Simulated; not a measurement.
# NiPt, a composed functional: a self-consistent calculation at fixed positions

Program: an electronic-structure code (development build), plane waves with its own PAW datasets. The system is an isolated atom, molecule or cluster in a periodic box.

## Input

Lengths are in Å, energies in eV and positions fractional. Keys for the starting density, mixing and convergence are left out.

```yaml
crystal:
  lattice:
    - [15.262696, 0.0, 0.0]
    - [0.0, 15.262696, 0.0]
    - [0.0, 0.0, 15.262696]
  atoms:
    - { symbol: Ni, position: [0.5, 0.5, 0.33620194], spin: 2.0 }
    - { symbol: Pt, position: [0.5, 0.5, 0.66379806], spin: -2.0 }
kpoints:
  mp_grid: { grid: [1, 1, 1], shift: [0.0, 0.0, 0.0] }
magnetization:
  spin_polarized: true
scf:
  occupations: { method: fermi_dirac, width: 0.0725 }
hamiltonian:
  pseudopotentials: { kind: paw }
  xc: { exchange: { rpbe: 0.16, slater: 0.84 }, correlation: lda }
basis:
  ecutwfc: 420
```

## Result

- Free energy: -18084.2305 eV per cell, -9042.1153 eV per atom (its zero depends on the PAW datasets)
- Energy extrapolated to zero smearing: -18084.0371 eV per cell
- Valence electrons: 36
- k-points at the start of the run: 1
- Spin: collinear
- Total spin moment of the cell: about 0.2 μB

Electrons near each atom are the smooth valence density's integral over a sphere (radii in Å: Ni 1.38, Pt 1.40). The spheres may overlap, only waves up to 11 Å⁻¹ are summed, and the values aren't ionic charges. The spin moments are the program's own, from other spheres that don't overlap.

| Atom | Electrons | Spin moment, μB |
|---|---|---|
| Ni 1 | 16.78 | 1.96 |
| Pt 2 | 16.48 | -1.72 |

Long-wave Fourier components of the smooth valence density, as its integral over the cell times exp(-iG·r), in electrons:

| h k l | d, Å | Re | Im |
|---|---|---|---|
| 0 0 1 | 15.263 | -18.2 | 0.06 |
| 0 1 0 | 15.263 | -35.3 | 0.00 |
| 1 0 0 | 15.263 | -35.3 | 0.00 |
| 0 1 1 | 10.792 | 17.9 | 0.08 |
| 0 1 -1 | 10.792 | 17.9 | -0.08 |
| 1 0 1 | 10.792 | 17.9 | 0.08 |
| 1 0 -1 | 10.792 | 17.9 | -0.08 |
| 1 1 0 | 10.792 | 34.7 | 0.00 |
| 1 -1 0 | 10.792 | 34.7 | 0.00 |
| 1 1 1 | 8.812 | -17.6 | -0.22 |
| 1 1 -1 | 8.812 | -17.6 | 0.22 |
| 1 -1 1 | 8.812 | -17.6 | -0.22 |
| 1 -1 -1 | 8.812 | -17.6 | 0.22 |
| 0 0 2 | 7.631 | -15.7 | 0.35 |

A later search on this cell and these settings reached a state 3.5 meV per atom lower, so the state above isn't the ground state.
